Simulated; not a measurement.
# S6P2Hg2, a composed functional: a self-consistent calculation at fixed positions

Program: an electronic-structure code (development build), plane waves with its own PAW datasets. The cell matches entry 1537461 of the Crystallography Open Database, at 0.989 times its volume per atom.

## Input

Lengths are in Å, energies in eV and positions fractional. Keys for the starting density, mixing and convergence are left out.

```yaml
crystal:
  lattice:
    - [6.22973, 0.0, 0.0]
    - [-3.039345, 5.44942, 0.0]
    - [-1.920236, -1.950468, 6.551879]
  atoms:
    - { symbol: S, position: [0.0761, 0.3345, 0.1901] }
    - { symbol: S, position: [0.9239, 0.6655, 0.8099] }
    - { symbol: S, position: [0.2883, 0.2543, 0.7368] }
    - { symbol: S, position: [0.7117, 0.7457, 0.2632] }
    - { symbol: S, position: [0.5024, 0.1401, 0.2804] }
    - { symbol: S, position: [0.4976, 0.8599, 0.7196] }
    - { symbol: P, position: [0.4546, 0.4375, 0.3312] }
    - { symbol: P, position: [0.5454, 0.5625, 0.6688] }
    - { symbol: Hg, position: [0.8822, 0.2511, 0.661] }
    - { symbol: Hg, position: [0.1178, 0.7489, 0.339] }
kpoints:
  mp_grid: { grid: [2, 2, 2], shift: [0, 0, 0] }
magnetization:
  spin_polarized: false
scf:
  occupations: { method: gaussian, width: 0.2399 }
hamiltonian:
  pseudopotentials: { kind: paw }
  xc: { exchange: pbe, correlation: pbe, exx: { coeff: 0.056 } }
basis:
  ecutwfc: 420
```

## Result

The hybrid ran on the mesh above. Its free energy and density were then corrected to a 4×4×3 mesh, by adding the change that a PBE run showed between the two meshes.

- Free energy: -34553.8176 eV per cell, -3455.3818 eV per atom (its zero depends on the PAW datasets)
- Valence electrons: 86
- k-points at the start of the run: 8
- Spin: not polarised

Electrons near each atom are the smooth valence density's integral over a sphere (radii in Å: S 1.32, P 1.39, Hg 1.40). The spheres may overlap, only waves up to 11 Å⁻¹ are summed, and the values aren't ionic charges.

| Atom | Electrons |
|---|---|
| S 1 | 5.43 |
| S 2 | 5.43 |
| S 3 | 5.47 |
| S 4 | 5.47 |
| S 5 | 5.43 |
| S 6 | 5.43 |
| P 7 | 5.51 |
| P 8 | 5.51 |
| Hg 9 | 18.56 |
| Hg 10 | 18.56 |

Long-wave Fourier components of the smooth valence density, as the integral over the cell of the density times exp(-iG·r), in electrons:

| h k l | d, Å | Re | Im |
|---|---|---|---|
| 0 0 1 | 6.552 | -21.8 | 0.00 |
| 1 -1 0 | 5.348 | -13.4 | 0.00 |
| 0 1 0 | 5.223 | -5.66 | 0.00 |
| 1 0 0 | 5.050 | 15.0 | 0.00 |
| 1 0 -1 | 4.999 | 10.5 | 0.00 |
| 0 1 -1 | 4.807 | -20.3 | 0.00 |
| 1 -1 -1 | 4.367 | 25.5 | 0.00 |
| 1 -1 1 | 3.950 | -7.73 | 0.00 |
| 0 1 1 | 3.612 | 18.7 | 0.00 |
| 1 0 1 | 3.430 | -18.8 | 0.00 |
| 1 0 -2 | 3.382 | -18.1 | 0.00 |
| 0 0 2 | 3.276 | -29.2 | 0.00 |
| 0 1 -2 | 3.219 | 25.9 | 0.00 |
| 1 1 -1 | 3.148 | -29.6 | 0.00 |

This state isn't known to be the ground state.
